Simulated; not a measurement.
# SbY, a composed functional: a self-consistent calculation at fixed positions

Program: an electronic-structure code (development build), plane waves with its own PAW datasets. The cell matches entry 1539216 of the Crystallography Open Database, at 1.012 times its volume per atom.

## Input

Lengths are in Å, energies in eV and positions fractional. Keys for the starting density, mixing and convergence are left out.

```yaml
crystal:
  lattice:
    - [0.0, 3.094125, 3.094125]
    - [3.094125, 0.0, 3.094125]
    - [3.094125, 3.094125, 0.0]
  atoms:
    - { symbol: Sb, position: [0.0, 0.0, 0.0] }
    - { symbol: "Y", position: [0.5, 0.5, 0.5] }
kpoints:
  mp_grid: { grid: [3, 3, 3], shift: [0, 0, 0] }
magnetization:
  spin_polarized: false
scf:
  occupations: { method: fermi_dirac }
hamiltonian:
  pseudopotentials: { kind: paw }
  xc: { preset: r2scan0, exx: 0.3 }
basis:
  ecutwfc: 500
```

## Result

The hybrid ran on the mesh above. Its free energy and density were then corrected to a 5×5×5 mesh, by adding the change that an r2SCAN run showed between the two meshes.

- Free energy: -10361.2482 eV per cell, -5180.6241 eV per atom (its zero depends on the PAW datasets)
- Valence electrons: 26
- k-points at the start of the run: 4
- Spin: not polarised

Electrons near each atom are the smooth valence density's integral over a sphere (radii in Å: Sb 1.40, Y 1.40). The spheres may overlap, only waves up to 11 Å⁻¹ are summed, and the values aren't ionic charges.

| Atom | Electrons |
|---|---|
| Sb 1 | 13.36 |
| Y 2 | 8.73 |

Long-wave Fourier components of the smooth valence density, as its integral over the cell times exp(-iG·r), in electrons:

| h k l | d, Å | Re | Im |
|---|---|---|---|
| 0 0 1 | 3.573 | 4.07 | 0.00 |
| 0 1 0 | 3.573 | 4.07 | 0.00 |
| 1 0 0 | 3.573 | 4.07 | 0.00 |
| 1 1 1 | 3.573 | 4.07 | 0.00 |
| 0 1 1 | 3.094 | 14.5 | 0.00 |
| 1 0 1 | 3.094 | 14.5 | 0.00 |
| 1 1 0 | 3.094 | 14.5 | 0.00 |
| 0 1 -1 | 2.188 | 9.80 | 0.00 |
| 1 0 -1 | 2.188 | 9.80 | 0.00 |
| 1 1 2 | 2.188 | 9.80 | 0.00 |
| 1 2 1 | 2.188 | 9.80 | 0.00 |
| 1 -1 0 | 2.188 | 9.80 | 0.00 |
| 2 1 1 | 2.188 | 9.80 | 0.00 |
| 1 1 -1 | 1.866 | 2.80 | 0.00 |

A later search on this cell and these settings reached a state 10 meV per atom lower, so the state above isn't the ground state.
